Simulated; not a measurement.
# Au4Al4, PBE: a self-consistent calculation at fixed positions

Program: an electronic-structure code (development build), plane waves with its own PAW datasets. The cell is a known structure type with other elements put in, at an estimated volume. It was generated, and needn't be a real material.

## Input

Lengths are in Å, energies in eV and positions fractional. Keys for the starting density, mixing and convergence are left out.

```yaml
crystal:
  lattice:
    - [5.038781, 0.0, 0.0]
    - [0.0, 5.038781, 0.0]
    - [0.0, 0.0, 5.038781]
  atoms:
    - { symbol: Au, position: [0.15, 0.15, 0.15] }
    - { symbol: Au, position: [0.35, 0.85, 0.65] }
    - { symbol: Au, position: [0.65, 0.35, 0.85] }
    - { symbol: Au, position: [0.85, 0.65, 0.35] }
    - { symbol: Al, position: [0.844, 0.844, 0.844] }
    - { symbol: Al, position: [0.656, 0.156, 0.344] }
    - { symbol: Al, position: [0.344, 0.656, 0.156] }
    - { symbol: Al, position: [0.156, 0.344, 0.656] }
kpoints:
  mp_grid: { grid: [4, 4, 4], shift: [0.0, 0.0, 0.0] }
magnetization:
  spin_polarized: false
scf:
  occupations: { method: fermi_dirac, width: 0.0345 }
  lower_state_search: "off"
hamiltonian:
  pseudopotentials: { kind: paw }
  xc: pbe
basis:
  ecutwfc: 420
```

## Result

- Free energy: -54749.4175 eV per cell, -6843.6772 eV per atom (its zero depends on the PAW datasets)
- Energy extrapolated to zero smearing: -54749.4082 eV per cell
- Valence electrons: 88
- k-points at the start of the run: 11
- Spin: not polarised

Electrons near each atom are the smooth valence density's integral over a sphere (radii in Å: Au 1.40, Al 1.40). The spheres may overlap, only waves up to 11 Å⁻¹ are summed, and the values aren't ionic charges.

| Atom | Electrons |
|---|---|
| Au 1 | 18.05 |
| Au 2 | 18.05 |
| Au 3 | 18.05 |
| Au 4 | 18.05 |
| Al 5 | 2.22 |
| Al 6 | 2.22 |
| Al 7 | 2.22 |
| Al 8 | 2.22 |

Long-wave Fourier components of the smooth valence density, as the integral over the cell of the density times exp(-iG·r), in electrons:

| h k l | d, Å | Re | Im |
|---|---|---|---|
| 0 1 1 | 3.563 | 0.00 | -23.8 |
| 0 1 -1 | 3.563 | 0.00 | -23.8 |
| 1 0 1 | 3.563 | 0.00 | -23.8 |
| 1 0 -1 | 3.563 | 0.00 | 23.8 |
| 1 1 0 | 3.563 | 0.00 | -23.8 |
| 1 -1 0 | 3.563 | 0.00 | -23.8 |
| 1 1 1 | 2.909 | 9.52 | 23.2 |
| 1 1 -1 | 2.909 | 9.52 | -23.2 |
| 1 -1 1 | 2.909 | 9.52 | -23.2 |
| 1 -1 -1 | 2.909 | 9.52 | 23.2 |
| 0 0 2 | 2.519 | -12.3 | 0.00 |
| 0 2 0 | 2.519 | -12.3 | 0.00 |
| 2 0 0 | 2.519 | -12.3 | 0.00 |
| 0 1 2 | 2.253 | 0.00 | -18.9 |

This state isn't known to be the ground state.
